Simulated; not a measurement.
# H2BaGa2, PBE: a self-consistent calculation at fixed positions

Program: an electronic-structure code (development build), plane waves with its own PAW datasets. The cell matches entry 4123998 of the Crystallography Open Database, at 0.979 times its volume per atom.

## Input

Lengths are in Å, energies in eV and positions fractional. Keys for the starting density, mixing and convergence are left out.

```yaml
crystal:
  lattice:
    - [2.248214, 3.894018, 0.0]
    - [-2.248214, 3.894018, 0.0]
    - [0.0, 0.0, 4.864296]
  atoms:
    - { symbol: H, position: [0.3333, 0.3334, 0.1232] }
    - { symbol: H, position: [0.6667, 0.6666, 0.8768] }
    - { symbol: Ba, position: [0.0, 0.0, 0.0] }
    - { symbol: Ga, position: [0.3333, 0.3334, 0.468] }
    - { symbol: Ga, position: [0.6667, 0.6666, 0.532] }
kpoints:
  mp_grid: { grid: [5, 5, 4], shift: [0.0, 0.0, 0.0] }
magnetization:
  spin_polarized: false
scf:
  occupations: { method: fermi_dirac }
  lower_state_search: "off"
hamiltonian:
  pseudopotentials: { kind: paw }
  xc: pbe
basis:
  ecutwfc: 420
```

## Result

- Free energy: -13549.5463 eV per cell, -2709.9093 eV per atom (its zero depends on the PAW datasets)
- Energy extrapolated to zero smearing: -13549.5391 eV per cell
- Valence electrons: 38
- k-points at the start of the run: 33
- Spin: not polarised

Electrons near each atom are the smooth valence density's integral over a sphere (radii in Å: H 0.66, Ba 1.40, Ga 1.40). The spheres may overlap, only waves up to 11 Å⁻¹ are summed, and the values aren't ionic charges.

| Atom | Electrons |
|---|---|
| H 1 | 0.68 |
| H 2 | 0.68 |
| Ba 3 | 7.38 |
| Ga 4 | 12.17 |
| Ga 5 | 12.17 |

Long-wave Fourier components of the smooth valence density, as its integral over the cell times exp(-iG·r), in electrons:

| h k l | d, Å | Re | Im |
|---|---|---|---|
| 0 0 1 | 4.864 | -14.2 | 0.00 |
| 0 1 0 | 3.894 | -6.10 | 0.00 |
| 1 0 0 | 3.894 | -6.09 | 0.00 |
| 1 1 0 | 3.894 | -6.09 | 0.00 |
| 0 1 1 | 3.040 | 7.90 | 0.00 |
| 0 1 -1 | 3.040 | 16.0 | 0.00 |
| 1 1 1 | 3.040 | 16.0 | 0.00 |
| 1 1 -1 | 3.040 | 7.89 | 0.00 |
| 1 0 1 | 3.040 | 7.89 | 0.00 |
| 1 0 -1 | 3.040 | 16.0 | 0.00 |
| 0 0 2 | 2.432 | 16.9 | 0.00 |
| 1 2 0 | 2.248 | 17.7 | 0.00 |
| 1 -1 0 | 2.248 | 17.7 | 0.00 |
| 2 1 0 | 2.248 | 17.7 | 0.00 |

This state isn't known to be the ground state.
